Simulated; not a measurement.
# Th4Ag2, PBEsol: a self-consistent calculation at fixed positions

Program: an electronic-structure code (development build), plane waves with its own PAW datasets. The cell matches entry 1509560 of the Crystallography Open Database, at 0.973 times its volume per atom.

## Input

Lengths are in Å, energies in eV and positions fractional. Keys for the starting density, mixing and convergence are left out.

```yaml
crystal:
  lattice:
    - [0.0, 0.0, 5.789858]
    - [3.760337, -3.760337, 2.894929]
    - [3.760337, 3.760337, -2.894929]
  atoms:
    - { symbol: Th, position: [0.6585, 0.5, 0.817] }
    - { symbol: Th, position: [0.1585, 0.183, 0.5] }
    - { symbol: Th, position: [0.3415, 0.5, 0.183] }
    - { symbol: Th, position: [0.8415, 0.817, 0.5] }
    - { symbol: Ag, position: [0.25, 0.0, 0.0] }
    - { symbol: Ag, position: [0.75, 0.0, 0.0] }
kpoints:
  mp_grid: { grid: [4, 4, 4], shift: [0.0, 0.0, 0.0] }
magnetization:
  spin_polarized: false
scf:
  occupations: { method: fermi_dirac }
  lower_state_search: "off"
hamiltonian:
  pseudopotentials: { kind: paw }
  xc: pbesol
basis:
  ecutwfc: 420
```

## Result

- Free energy: -67269.5022 eV per cell, -11211.5837 eV per atom (its zero depends on the PAW datasets)
- Energy extrapolated to zero smearing: -67269.3892 eV per cell
- Valence electrons: 86
- k-points at the start of the run: 13
- Spin: not polarised

Electrons near each atom are the smooth valence density's integral over a sphere (radii in Å: Th 1.40, Ag 1.40). The spheres may overlap, only waves up to 11 Å⁻¹ are summed, and the values aren't ionic charges.

| Atom | Electrons |
|---|---|
| Th 1 | 8.58 |
| Th 2 | 8.58 |
| Th 3 | 8.58 |
| Th 4 | 8.58 |
| Ag 5 | 18.26 |
| Ag 6 | 18.26 |

Long-wave Fourier components of the smooth valence density, as its integral over the cell times exp(-iG·r), in electrons:

| h k l | d, Å | Re | Im |
|---|---|---|---|
| 0 0 1 | 5.318 | 23.3 | 0.00 |
| 0 1 0 | 5.318 | 23.3 | 0.00 |
| 0 1 1 | 3.760 | 19.9 | 0.00 |
| 0 1 -1 | 3.760 | 19.9 | 0.00 |
| 1 0 1 | 2.908 | -10.7 | 0.00 |
| 1 0 -2 | 2.908 | 10.7 | 0.00 |
| 1 1 1 | 2.908 | 10.7 | 0.00 |
| 1 1 -2 | 2.908 | -10.7 | 0.00 |
| 1 2 0 | 2.908 | -10.7 | 0.00 |
| 1 2 -1 | 2.908 | 10.7 | 0.00 |
| 1 -1 0 | 2.908 | 10.7 | 0.00 |
| 1 -1 -1 | 2.908 | -10.7 | 0.00 |
| 2 1 -1 | 2.895 | -10.7 | 0.00 |
| 0 0 2 | 2.659 | 24.8 | 0.00 |

This state isn't known to be the ground state.
